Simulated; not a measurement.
# F6CrZn, r2SCAN +U: a self-consistent calculation at fixed positions

Program: an electronic-structure code (development build), plane waves with its own PAW datasets. The cell is a known structure type with other elements put in, at an estimated volume. It was generated, and needn't be a real material.

## Input

Lengths are in Å, energies in eV and positions fractional. Keys for the starting density, mixing and convergence are left out.

```yaml
crystal:
  lattice:
    - [2.432168, 4.212634, 0.0]
    - [-2.432168, 4.212634, 0.0]
    - [0.0, -2.808422, 4.484359]
  atoms:
    - { symbol: F, position: [0.244, 0.624, 0.775] }
    - { symbol: F, position: [0.907, 0.244, 0.775] }
    - { symbol: F, position: [0.624, 0.907, 0.775] }
    - { symbol: F, position: [0.756, 0.376, 0.225] }
    - { symbol: F, position: [0.093, 0.756, 0.225] }
    - { symbol: F, position: [0.376, 0.093, 0.225] }
    - { symbol: Cr, position: [0.0, 0.0, 0.0] }
    - { symbol: Zn, position: [0.5, 0.5, 0.5] }
kpoints:
  mp_grid: { grid: [5, 5, 4], shift: [0.0, 0.0, 0.5] }
magnetization:
  spin_polarized: true
scf:
  occupations: { method: fermi_dirac }
hamiltonian:
  pseudopotentials: { kind: paw }
  xc: r2scan
  hubbard:
    projectors: atomic
    sites: [{ species: Cr, l: d, u_eff: 3.27 }]
    double_counting: amf
basis:
  ecutwfc: 500
```

## Result

- Free energy: -11571.5819 eV per cell, -1446.4477 eV per atom (its zero depends on the PAW datasets)
- Energy extrapolated to zero smearing: -11571.5818 eV per cell
- Valence electrons: 68
- k-points at the start of the run: 50
- Spin: collinear
- Total spin moment of the cell: about 2.0 μB

Electrons near each atom are the smooth valence density's integral over a sphere (radii in Å: F 0.96, Cr 1.40, Zn 1.40). The spheres may overlap, only waves up to 11 Å⁻¹ are summed, and the values aren't ionic charges. The spin moments are the program's own, from other spheres that don't overlap.

| Atom | Electrons | Spin moment, μB |
|---|---|---|
| F 1 | 6.77 | 0.04 |
| F 2 | 6.77 | 0.04 |
| F 3 | 6.77 | 0.04 |
| F 4 | 6.77 | 0.04 |
| F 5 | 6.77 | 0.04 |
| F 6 | 6.77 | 0.04 |
| Cr 7 | 15.30 | 1.48 |
| Zn 8 | 11.44 | 0.00 |

Eigenvalues of the Hubbard occupation matrices (spin up; spin down):

- Cr 7 3d: 0.32 0.47 0.47 0.97 0.97; 0.26 0.26 0.33 0.48 0.48

Long-wave Fourier components of the smooth valence density, as its integral over the cell times exp(-iG·r), in electrons:

| h k l | d, Å | Re | Im |
|---|---|---|---|
| 0 0 1 | 4.484 | 7.21 | 0.00 |
| 1 0 0 | 4.020 | 3.07 | 0.00 |
| 0 1 0 | 4.020 | 3.07 | 0.00 |
| 1 1 -1 | 4.020 | 3.07 | 0.00 |
| 1 0 -1 | 3.570 | 22.2 | 0.00 |
| 1 1 0 | 3.570 | 22.2 | 0.00 |
| 0 1 -1 | 3.570 | 22.2 | 0.00 |
| 1 0 1 | 2.628 | 13.8 | 0.00 |
| 1 1 -2 | 2.628 | 13.8 | 0.00 |
| 0 1 1 | 2.628 | 13.8 | 0.00 |
| 1 -1 0 | 2.432 | 1.35 | 0.00 |
| 1 2 -1 | 2.432 | 1.35 | 0.00 |
| 2 1 -1 | 2.432 | 1.35 | 0.00 |
| 1 0 -2 | 2.268 | -0.41 | 0.00 |

This state isn't known to be the ground state.
